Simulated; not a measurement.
# AsK, r2SCAN0: a self-consistent calculation at fixed positions

Program: an electronic-structure code (development build), plane waves with its own PAW datasets. The cell is a known structure type with other elements put in, at an estimated volume. It was generated, and needn't be a real material.

## Input

Lengths are in Å, energies in eV and positions fractional. Keys for the starting density, mixing and convergence are left out.

```yaml
crystal:
  lattice:
    - [0.0, 3.109059, 3.109059]
    - [3.109059, 0.0, 3.109059]
    - [3.109059, 3.109059, 0.0]
  atoms:
    - { symbol: As, position: [0.0, 0.0, 0.0] }
    - { symbol: K, position: [0.5, 0.5, 0.5] }
kpoints:
  mp_grid: { grid: [3, 3, 3], shift: [0, 0, 0] }
magnetization:
  spin_polarized: false
scf:
  occupations: { method: fermi_dirac, width: 0.1305 }
hamiltonian:
  pseudopotentials: { kind: paw }
  xc: r2scan0
basis:
  ecutwfc: 500
```

## Result

The hybrid ran on the mesh above. Its free energy and density were then corrected to a 5×5×5 mesh, by adding the change that an r2SCAN run showed between the two meshes.

- Free energy: -6404.3974 eV per cell, -3202.1987 eV per atom (its zero depends on the PAW datasets)
- Valence electrons: 24
- k-points at the start of the run: 4
- Spin: not polarised

Electrons near each atom are the smooth valence density's integral over a sphere (radii in Å: As 1.40, K 1.40). The spheres may overlap, only waves up to 11 Å⁻¹ are summed, and the values aren't ionic charges.

| Atom | Electrons |
|---|---|
| As 1 | 13.73 |
| K 2 | 7.93 |

Long-wave Fourier components of the smooth valence density, as the integral over the cell of the density times exp(-iG·r), in electrons:

| h k l | d, Å | Re | Im |
|---|---|---|---|
| 0 0 1 | 3.590 | 5.32 | 0.00 |
| 0 1 0 | 3.590 | 5.32 | 0.00 |
| 1 0 0 | 3.590 | 5.32 | 0.00 |
| 1 1 1 | 3.590 | 5.32 | 0.00 |
| 0 1 1 | 3.109 | 15.4 | 0.00 |
| 1 0 1 | 3.109 | 15.4 | 0.00 |
| 1 1 0 | 3.109 | 15.4 | 0.00 |
| 0 1 -1 | 2.198 | 11.3 | 0.00 |
| 1 0 -1 | 2.198 | 11.3 | 0.00 |
| 1 1 2 | 2.198 | 11.3 | 0.00 |
| 1 2 1 | 2.198 | 11.3 | 0.00 |
| 1 -1 0 | 2.198 | 11.3 | 0.00 |
| 2 1 1 | 2.198 | 11.3 | 0.00 |
| 0 1 2 | 1.875 | 4.08 | 0.00 |

This state isn't known to be the ground state.
